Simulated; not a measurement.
# Ce4As4Rh4, r2SCAN: a self-consistent calculation at fixed positions

Program: an electronic-structure code (development build), plane waves with its own PAW datasets. The cell is a slab in vacuum. It was generated, and needn't be a real material.

## Input

Lengths are in Å, energies in eV and positions fractional. Keys for the starting density, mixing and convergence are left out.

```yaml
crystal:
  lattice:
    - [4.21689, 0.0, 0.0]
    - [-0.054682, -7.376608, 0.0]
    - [0.0, 0.0, 23.32316094]
  atoms:
    - { symbol: Ce, position: [0.245459, 0.005261, 0.56934948] }
    - { symbol: Ce, position: [0.729542, 0.496648, 0.41441513] }
    - { symbol: Ce, position: [0.239772, 0.481018, 0.58403317] }
    - { symbol: Ce, position: [0.756785, 0.005893, 0.42587964] }
    - { symbol: As, position: [0.24097, 0.243231, 0.37837272] }
    - { symbol: As, position: [0.7831, 0.255912, 0.526092] }
    - { symbol: As, position: [0.26468, 0.75373, 0.47173174] }
    - { symbol: As, position: [0.720383, 0.75857, 0.62534257] }
    - { symbol: Rh, position: [0.25528, 0.272252, 0.47940995] }
    - { symbol: Rh, position: [0.756005, 0.22579, 0.6355554] }
    - { symbol: Rh, position: [0.261251, 0.772221, 0.3644446] }
    - { symbol: Rh, position: [0.739615, 0.713816, 0.52523163] }
kpoints:
  mp_grid: { grid: [4, 3, 1], shift: [0.0, 0.5, 0.0] }
magnetization:
  spin_polarized: false
scf:
  occupations: { method: gaussian, width: 0.2308 }
  lower_state_search: standard
hamiltonian:
  pseudopotentials: { kind: paw }
  xc: r2scan
efield:
  axis: 3
  dipole_correction: true
basis:
  ecutwfc: 500
```

## Result

- Free energy: -71485.7391 eV per cell, -5957.1449 eV per atom (its zero depends on the PAW datasets)
- Energy extrapolated to zero smearing: -71485.6210 eV per cell
- Valence electrons: 176
- k-points at the start of the run: 7
- Spin: not polarised

Electrons near each atom are the smooth valence density's integral over a sphere (radii in Å: Ce 1.40, As 1.40, Rh 1.40). The spheres may overlap, only waves up to 11 Å⁻¹ are summed, and the values aren't ionic charges.

| Atom | Electrons |
|---|---|
| Ce 1 | 9.37 |
| Ce 2 | 9.33 |
| Ce 3 | 9.36 |
| Ce 4 | 9.35 |
| As 5 | 14.31 |
| As 6 | 14.65 |
| As 7 | 14.48 |
| As 8 | 14.17 |
| Rh 9 | 16.75 |
| Rh 10 | 16.12 |
| Rh 11 | 16.13 |
| Rh 12 | 16.56 |

Long-wave Fourier components of the smooth valence density, as the integral over the cell of the density times exp(-iG·r), in electrons:

| h k l | d, Å | Re | Im |
|---|---|---|---|
| 0 0 1 | 23.323 | -148 | 0.12 |
| 0 0 2 | 11.662 | 79.7 | -0.04 |
| 0 0 3 | 7.774 | -11.4 | -0.12 |
| 0 1 0 | 7.377 | 0.10 | -2.30 |
| 0 1 1 | 7.033 | 5.29 | 2.05 |
| 0 1 -1 | 7.033 | -3.26 | 2.65 |
| 0 1 2 | 6.234 | -7.34 | -1.63 |
| 0 1 -2 | 6.234 | 0.45 | -2.96 |
| 0 0 4 | 5.831 | -23.5 | -0.09 |
| 0 1 3 | 5.351 | 3.97 | 0.74 |
| 0 1 -3 | 5.351 | 6.37 | 2.87 |
| 0 0 5 | 4.665 | 17.2 | 1.00 |
| 0 1 4 | 4.574 | 1.40 | 0.52 |
| 0 1 -4 | 4.574 | -11.0 | -2.22 |

This state isn't known to be the ground state. Spin polarisation was switched off, and a magnetic state may lie much lower.
